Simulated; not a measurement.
# Li4Y4O8, PBE: a self-consistent calculation at fixed positions

Program: an electronic-structure code (development build), plane waves with its own PAW datasets. The cell is strained, with displaced atoms. It was generated, and needn't be a real material.

## Input

Lengths are in Å, energies in eV and positions fractional. Keys for the starting density, mixing and convergence are left out.

```yaml
crystal:
  lattice:
    - [6.261107, -0.005172, 0.003099]
    - [-0.005227, 6.320507, -0.00126]
    - [-3.057913, 0.00142, 5.553794]
  atoms:
    - { symbol: Li, position: [0.253794, 0.618551, 0.004508] }
    - { symbol: Li, position: [0.750874, 0.120409, 0.505937] }
    - { symbol: Li, position: [0.738826, 0.369126, 0.002443] }
    - { symbol: Li, position: [0.259902, 0.874504, 0.506258] }
    - { symbol: "Y", position: [0.253215, 0.118542, 0.99092] }
    - { symbol: "Y", position: [0.757176, 0.624007, 0.513735] }
    - { symbol: "Y", position: [0.739884, 0.884757, 0.993447] }
    - { symbol: "Y", position: [0.238679, 0.381853, 0.503582] }
    - { symbol: O, position: [0.014082, 0.14583, 0.205129] }
    - { symbol: O, position: [0.997892, 0.648149, 0.299826] }
    - { symbol: O, position: [0.00263, 0.842265, 0.797369] }
    - { symbol: O, position: [0.996963, 0.342006, 0.69301] }
    - { symbol: O, position: [0.450791, 0.094469, 0.761165] }
    - { symbol: O, position: [0.554439, 0.600693, 0.755752] }
    - { symbol: O, position: [0.542848, 0.890838, 0.248728] }
    - { symbol: O, position: [0.454654, 0.408438, 0.261257] }
kpoints:
  mp_grid: { grid: [4, 3, 3], shift: [0.5, 0.5, 0.5] }
magnetization:
  spin_polarized: false
scf:
  occupations: { method: fermi_dirac }
  lower_state_search: "off"
hamiltonian:
  pseudopotentials: { kind: paw }
  xc: pbe
basis:
  ecutwfc: 420
```

## Result

- Free energy: -20779.0050 eV per cell, -1298.6878 eV per atom (its zero depends on the PAW datasets)
- Energy extrapolated to zero smearing: -20779.0050 eV per cell
- Valence electrons: 104
- k-points at the start of the run: 18
- Spin: not polarised

Electrons near each atom are the smooth valence density's integral over a sphere (radii in Å: Li 1.40, Y 1.40, O 0.95). The spheres may overlap, only waves up to 11 Å⁻¹ are summed, and the values aren't ionic charges.

| Atom | Electrons |
|---|---|
| Li 1 | 2.92 |
| Li 2 | 2.89 |
| Li 3 | 2.82 |
| Li 4 | 2.86 |
| Y 5 | 8.98 |
| Y 6 | 9.04 |
| Y 7 | 9.01 |
| Y 8 | 8.99 |
| O 9 | 5.65 |
| O 10 | 5.65 |
| O 11 | 5.68 |
| O 12 | 5.69 |
| O 13 | 5.70 |
| O 14 | 5.66 |
| O 15 | 5.65 |
| O 16 | 5.64 |

Long-wave Fourier components of the smooth valence density, as the integral over the cell of the density times exp(-iG·r), in electrons:

| h k l | d, Å | Re | Im |
|---|---|---|---|
| 0 1 0 | 6.321 | 0.14 | 0.80 |
| 0 0 1 | 5.555 | -0.24 | 1.60 |
| 1 0 0 | 5.486 | 0.99 | -0.33 |
| 1 0 -1 | 5.423 | -1.36 | -0.27 |
| 0 1 -1 | 4.173 | 18.9 | -0.51 |
| 0 1 1 | 4.172 | 18.9 | 0.66 |
| 1 -1 0 | 4.146 | 16.4 | 0.44 |
| 1 1 0 | 4.140 | -17.8 | -1.34 |
| 1 -1 -1 | 4.118 | -2.28 | -0.76 |
| 1 1 -1 | 4.113 | -1.21 | 1.19 |
| 1 0 1 | 3.207 | -2.72 | -0.05 |
| 1 0 -2 | 3.169 | 1.70 | 2.00 |
| 0 2 0 | 3.160 | 1.49 | -0.43 |
| 2 0 -1 | 3.130 | 0.04 | 0.62 |

This state isn't known to be the ground state.
